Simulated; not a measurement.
# Ru2LaSi2, HSE06: a self-consistent calculation at fixed positions

Program: an electronic-structure code (development build), plane waves with its own PAW datasets. The cell is a known structure type with other elements put in, then strained and with its atoms displaced. It was generated, and needn't be a real material.

## Input

Lengths are in Å, energies in eV and positions fractional. Keys for the starting density, mixing and convergence are left out.

```yaml
crystal:
  lattice:
    - [0.076767, 4.081333, -0.094768]
    - [4.309135, 0.076767, 0.02462]
    - [2.163855, 2.191049, -5.068573]
  atoms:
    - { symbol: Ru, position: [0.746044, 0.264661, 0.521456] }
    - { symbol: Ru, position: [0.292864, 0.696195, 0.486371] }
    - { symbol: La, position: [0.918742, 0.973174, 0.048539] }
    - { symbol: Si, position: [0.286661, 0.389329, 0.272142] }
    - { symbol: Si, position: [0.657894, 0.62154, 0.790073] }
kpoints:
  mp_grid: { grid: [3, 3, 2], shift: [0, 0, 0] }
magnetization:
  spin_polarized: false
scf:
  occupations: { method: fermi_dirac }
hamiltonian:
  pseudopotentials: { kind: paw }
  xc: hse06
basis:
  ecutwfc: 420
```

## Result

The hybrid ran on the mesh above. Its free energy and density were then corrected to a 5×5×4 mesh, by adding the change that a PBE run showed between the two meshes.

- Free energy: -19290.0721 eV per cell, -3858.0144 eV per atom (its zero depends on the PAW datasets)
- Valence electrons: 51
- k-points at the start of the run: 10
- Spin: not polarised

Electrons near each atom are the smooth valence density's integral over a sphere (radii in Å: Ru 1.40, La 1.40, Si 1.40). The spheres may overlap, only waves up to 11 Å⁻¹ are summed, and the values aren't ionic charges.

| Atom | Electrons |
|---|---|
| Ru 1 | 15.52 |
| Ru 2 | 15.50 |
| La 3 | 8.29 |
| Si 4 | 4.44 |
| Si 5 | 3.58 |

Long-wave Fourier components of the smooth valence density, as its integral over the cell times exp(-iG·r), in electrons:

| h k l | d, Å | Re | Im |
|---|---|---|---|
| 0 0 1 | 5.029 | -19.1 | -1.67 |
| 0 1 0 | 3.978 | -2.13 | 0.47 |
| 0 1 1 | 3.941 | 10.8 | 0.62 |
| 1 0 1 | 3.839 | 2.87 | 1.14 |
| 1 0 0 | 3.719 | 0.15 | 2.87 |
| 1 1 1 | 3.017 | -13.5 | 1.83 |
| 1 -1 0 | 2.907 | -11.8 | 6.01 |
| 0 1 -1 | 2.662 | 5.50 | 1.82 |
| 1 0 2 | 2.650 | 4.75 | -0.58 |
| 0 1 2 | 2.629 | -3.54 | -2.29 |
| 1 1 2 | 2.616 | 19.6 | -0.69 |
| 1 -1 1 | 2.563 | 18.8 | -4.15 |
| 1 1 0 | 2.559 | 18.2 | 1.70 |
| 1 0 -1 | 2.533 | 6.93 | 2.07 |

This state isn't known to be the ground state.
